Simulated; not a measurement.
# Ca4Sb4Cu4, a composed functional: a self-consistent calculation at fixed positions

Program: an electronic-structure code (development build), plane waves with its own PAW datasets. The cell is a known structure type with other elements put in, then strained and with its atoms displaced. It was generated, and needn't be a real material.

## Input

Lengths are in Å, energies in eV and positions fractional. Keys for the starting density, mixing and convergence are left out.

```yaml
crystal:
  lattice:
    - [7.55726, 0.176679, -0.025355]
    - [0.10521, 4.498591, 0.035617]
    - [-0.027608, 0.065127, 8.415091]
  atoms:
    - { symbol: Ca, position: [0.007294, 0.270158, 0.692513] }
    - { symbol: Ca, position: [0.468715, 0.753059, 0.19467] }
    - { symbol: Ca, position: [0.511042, 0.290981, 0.81275] }
    - { symbol: Ca, position: [0.97564, 0.716323, 0.280309] }
    - { symbol: Sb, position: [0.269726, 0.222632, 0.391794] }
    - { symbol: Sb, position: [0.261638, 0.755551, 0.882435] }
    - { symbol: Sb, position: [0.763666, 0.232628, 0.11714] }
    - { symbol: Sb, position: [0.767837, 0.739948, 0.59074] }
    - { symbol: Cu, position: [0.147166, 0.25948, 0.041206] }
    - { symbol: Cu, position: [0.337475, 0.74138, 0.579959] }
    - { symbol: Cu, position: [0.657667, 0.291164, 0.433369] }
    - { symbol: Cu, position: [0.853732, 0.722306, 0.953477] }
kpoints:
  mp_grid: { grid: [3, 4, 2], shift: [0.0, 0.5, 0.5] }
magnetization:
  spin_polarized: false
scf:
  occupations: { method: fermi_dirac }
  lower_state_search: "off"
hamiltonian:
  pseudopotentials: { kind: paw }
  xc: { exchange: { slater: 0.29, b88: 0.71 }, correlation: lyp }
basis:
  ecutwfc: 420
```

## Result

- Free energy: -59366.0194 eV per cell, -4947.1683 eV per atom (its zero depends on the PAW datasets)
- Energy extrapolated to zero smearing: -59366.0118 eV per cell
- Valence electrons: 176
- k-points at the start of the run: 12
- Spin: not polarised

Electrons near each atom are the smooth valence density's integral over a sphere (radii in Å: Ca 1.40, Sb 1.40, Cu 1.40). The spheres may overlap, only waves up to 11 Å⁻¹ are summed, and the values aren't ionic charges.

| Atom | Electrons |
|---|---|
| Ca 1 | 8.49 |
| Ca 2 | 8.46 |
| Ca 3 | 8.48 |
| Ca 4 | 8.51 |
| Sb 5 | 13.23 |
| Sb 6 | 13.30 |
| Sb 7 | 13.26 |
| Sb 8 | 13.28 |
| Cu 9 | 18.31 |
| Cu 10 | 18.36 |
| Cu 11 | 18.36 |
| Cu 12 | 18.32 |

Long-wave Fourier components of the smooth valence density, as the integral over the cell of the density times exp(-iG·r), in electrons:

| h k l | d, Å | Re | Im |
|---|---|---|---|
| 0 0 1 | 8.414 | 2.12 | 0.17 |
| 1 0 0 | 7.551 | 2.61 | -0.52 |
| 1 0 -1 | 5.640 | 19.6 | -1.69 |
| 1 0 1 | 5.600 | 34.3 | -1.74 |
| 0 1 0 | 4.495 | -10.4 | 0.68 |
| 0 0 2 | 4.207 | 34.8 | -1.51 |
| 0 1 1 | 3.991 | -23.6 | -2.64 |
| 1 1 0 | 3.944 | 1.44 | -5.62 |
| 0 1 -1 | 3.938 | 25.9 | 2.44 |
| 1 -1 0 | 3.785 | -2.32 | -6.73 |
| 2 0 0 | 3.776 | -37.9 | 11.0 |
| 1 0 -2 | 3.686 | 0.73 | 8.66 |
| 1 0 2 | 3.664 | 8.96 | -2.00 |
| 1 1 1 | 3.585 | -16.1 | 4.00 |

This state isn't known to be the ground state.
